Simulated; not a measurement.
# HfBe3Fe2, HSE06: a self-consistent calculation at fixed positions

Program: an electronic-structure code (development build), plane waves with its own PAW datasets. The cell is a known structure type with other elements put in, then strained and with its atoms displaced. It was generated, and needn't be a real material.

## Input

Lengths are in Å, energies in eV and positions fractional. Keys for the starting density, mixing and convergence are left out.

```yaml
crystal:
  lattice:
    - [3.051139, 0.012406, 0.004787]
    - [-1.514826, 2.64007, 0.011754]
    - [0.01222, 0.041701, 7.803768]
  atoms:
    - { symbol: Hf, position: [0.02079, 0.981984, 0.502246] }
    - { symbol: Be, position: [0.353788, 0.681517, 0.664303] }
    - { symbol: Be, position: [0.683002, 0.337468, 0.321563] }
    - { symbol: Be, position: [0.98216, 0.983535, 0.997707] }
    - { symbol: Fe, position: [0.315667, 0.635148, 0.169313] }
    - { symbol: Fe, position: [0.690139, 0.34304, 0.844303] }
kpoints:
  mp_grid: { grid: [4, 4, 1], shift: [0, 0, 0] }
magnetization:
  spin_polarized: false
scf:
  occupations: { method: fermi_dirac }
hamiltonian:
  pseudopotentials: { kind: paw }
  xc: hse06
basis:
  ecutwfc: 420
```

## Result

The hybrid ran on the mesh above. Its free energy and density were then corrected to a 7×7×3 mesh, by adding the change that a PBE run showed between the two meshes.

- Free energy: -24950.6204 eV per cell, -4158.4367 eV per atom (its zero depends on the PAW datasets)
- Valence electrons: 64
- k-points at the start of the run: 10
- Spin: not polarised

Electrons near each atom are the smooth valence density's integral over a sphere (radii in Å: Hf 1.40, Be 1.31, Fe 1.40). The spheres may overlap, only waves up to 11 Å⁻¹ are summed, and the values aren't ionic charges.

| Atom | Electrons |
|---|---|
| Hf 1 | 24.75 |
| Be 2 | 3.01 |
| Be 3 | 3.00 |
| Be 4 | 2.56 |
| Fe 5 | 15.99 |
| Fe 6 | 15.93 |

Long-wave Fourier components of the smooth valence density, as its integral over the cell times exp(-iG·r), in electrons:

| h k l | d, Å | Re | Im |
|---|---|---|---|
| 0 0 1 | 7.803 | -8.41 | -0.39 |
| 0 0 2 | 3.902 | 8.30 | 0.39 |
| 1 0 0 | 2.653 | 7.59 | -1.83 |
| 0 1 0 | 2.646 | 2.89 | 0.99 |
| 1 -1 0 | 2.634 | 4.78 | -2.86 |
| 0 0 3 | 2.601 | -35.3 | 3.52 |
| 1 0 1 | 2.518 | -34.1 | 3.44 |
| 0 1 1 | 2.514 | -7.85 | -1.26 |
| 1 0 -1 | 2.505 | -3.11 | 2.16 |
| 0 1 -1 | 2.498 | -34.0 | -4.24 |
| 1 -1 -1 | 2.498 | -33.9 | 4.25 |
| 1 -1 1 | 2.494 | -5.00 | 2.61 |
| 1 0 2 | 2.202 | 1.46 | -0.87 |
| 0 1 2 | 2.201 | 31.8 | 0.89 |

This state isn't known to be the ground state.
